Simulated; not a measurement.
# Ag2Cu2O4, r2SCAN: a self-consistent calculation at fixed positions

Program: an electronic-structure code (development build), plane waves with its own PAW datasets. The cell is a known structure type with other elements put in, at an estimated volume. It was generated, and needn't be a real material.

## Input

Lengths are in Å, energies in eV and positions fractional. Keys for the starting density, mixing and convergence are left out.

```yaml
crystal:
  lattice:
    - [2.819312, 0.0, 0.0]
    - [-1.409656, 2.44159841, 0.0]
    - [0.0, 0.0, 11.07747243]
  atoms:
    - { symbol: Ag, position: [0.3333, 0.6667, 0.25] }
    - { symbol: Ag, position: [0.6666, 0.3333, 0.75] }
    - { symbol: Cu, position: [0.0, 0.0, 0.0] }
    - { symbol: Cu, position: [0.0, 0.0, 0.5] }
    - { symbol: O, position: [0.3333, 0.6667, 0.0765] }
    - { symbol: O, position: [0.6666, 0.3333, 0.5765] }
    - { symbol: O, position: [0.3333, 0.6667, 0.4235] }
    - { symbol: O, position: [0.6667, 0.3334, 0.9235] }
kpoints:
  mp_grid: { grid: [7, 7, 2], shift: [0.0, 0.0, 0.5] }
magnetization:
  spin_polarized: false
scf:
  occupations: { method: methfessel_paxton, width: 0.0425 }
  lower_state_search: "off"
hamiltonian:
  pseudopotentials: { kind: paw }
  xc: r2scan
basis:
  ecutwfc: 500
```

## Result

- Free energy: -30734.6132 eV per cell, -3841.8267 eV per atom (its zero depends on the PAW datasets)
- Energy extrapolated to zero smearing: -30734.6129 eV per cell
- Valence electrons: 100
- k-points at the start of the run: 49
- Spin: not polarised

Electrons near each atom are the smooth valence density's integral over a sphere (radii in Å: Ag 1.40, Cu 1.40, O 0.95). The spheres may overlap, only waves up to 11 Å⁻¹ are summed, and the values aren't ionic charges.

| Atom | Electrons |
|---|---|
| Ag 1 | 18.70 |
| Ag 2 | 18.70 |
| Cu 3 | 20.87 |
| Cu 4 | 20.87 |
| O 5 | 5.89 |
| O 6 | 5.89 |
| O 7 | 5.89 |
| O 8 | 5.89 |

Long-wave Fourier components of the smooth valence density, as the integral over the cell of the density times exp(-iG·r), in electrons:

| h k l | d, Å | Re | Im |
|---|---|---|---|
| 0 0 2 | 5.539 | 14.0 | 0.00 |
| 0 0 4 | 2.769 | 45.9 | 0.00 |
| 0 1 0 | 2.442 | 7.87 | 0.00 |
| 1 0 0 | 2.442 | 7.86 | 0.00 |
| 1 -1 0 | 2.442 | 7.86 | -0.01 |
| 0 1 1 | 2.384 | 23.8 | 0.00 |
| 0 1 -1 | 2.384 | -23.8 | 0.00 |
| 1 0 1 | 2.384 | -23.8 | -0.01 |
| 1 0 -1 | 2.384 | 23.8 | 0.01 |
| 1 -1 1 | 2.384 | 23.8 | 0.01 |
| 1 -1 -1 | 2.384 | -23.8 | -0.01 |
| 0 1 2 | 2.234 | 30.2 | 0.00 |
| 0 1 -2 | 2.234 | 30.2 | 0.00 |
| 1 0 2 | 2.234 | 30.2 | 0.00 |

This state isn't known to be the ground state.
